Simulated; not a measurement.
# Si2LuIr2, PBE: a self-consistent calculation at fixed positions

Program: an electronic-structure code (development build), plane waves with its own PAW datasets. The cell is a known structure type with other elements put in, then strained and with its atoms displaced. It was generated, and needn't be a real material.

## Input

Lengths are in Å, energies in eV and positions fractional. Keys for the starting density, mixing and convergence are left out.

```yaml
crystal:
  lattice:
    - [0.008495, 4.033827, -0.063895]
    - [3.921573, 0.008495, 0.008604]
    - [1.954498, 2.099407, -4.917187]
  atoms:
    - { symbol: Si, position: [0.37184, 0.361734, 0.252841] }
    - { symbol: Si, position: [0.612645, 0.61698, 0.776419] }
    - { symbol: Lu, position: [0.010521, 0.99872, 0.978361] }
    - { symbol: Ir, position: [0.771019, 0.244736, 0.504006] }
    - { symbol: Ir, position: [0.297021, 0.767096, 0.490982] }
kpoints:
  mp_grid: { grid: [5, 5, 4], shift: [0.5, 0.0, 0.0] }
magnetization:
  spin_polarized: false
scf:
  occupations: { method: fermi_dirac }
  lower_state_search: "off"
hamiltonian:
  pseudopotentials: { kind: paw }
  xc: pbe
basis:
  ecutwfc: 420
```

## Result

- Free energy: -39879.1694 eV per cell, -7975.8339 eV per atom (its zero depends on the PAW datasets)
- Energy extrapolated to zero smearing: -39879.1412 eV per cell
- Valence electrons: 67
- k-points at the start of the run: 51
- Spin: not polarised

Electrons near each atom are the smooth valence density's integral over a sphere (radii in Å: Si 1.40, Lu 1.40, Ir 1.40). The spheres may overlap, only waves up to 11 Å⁻¹ are summed, and the values aren't ionic charges.

| Atom | Electrons |
|---|---|
| Si 1 | 4.51 |
| Si 2 | 4.18 |
| Lu 3 | 22.92 |
| Ir 4 | 16.45 |
| Ir 5 | 16.46 |

Long-wave Fourier components of the smooth valence density, as its integral over the cell times exp(-iG·r), in electrons:

| h k l | d, Å | Re | Im |
|---|---|---|---|
| 0 0 1 | 4.888 | -6.11 | 2.40 |
| 1 0 1 | 3.770 | 17.5 | 1.29 |
| 1 0 0 | 3.686 | 14.6 | -0.97 |
| 0 1 0 | 3.645 | 18.3 | -0.06 |
| 0 1 1 | 3.634 | 15.5 | 2.81 |
| 1 1 1 | 2.817 | 0.19 | 5.74 |
| 1 -1 0 | 2.805 | -0.14 | 2.06 |
| 1 0 2 | 2.575 | 16.0 | 3.09 |
| 0 1 -1 | 2.512 | 14.1 | -1.73 |
| 0 1 2 | 2.501 | 15.0 | 4.14 |
| 1 0 -1 | 2.496 | 17.5 | -3.39 |
| 1 1 2 | 2.461 | 30.2 | -0.30 |
| 1 -1 1 | 2.460 | 30.6 | -1.62 |
| 0 0 2 | 2.444 | 28.9 | 4.72 |

This state isn't known to be the ground state.
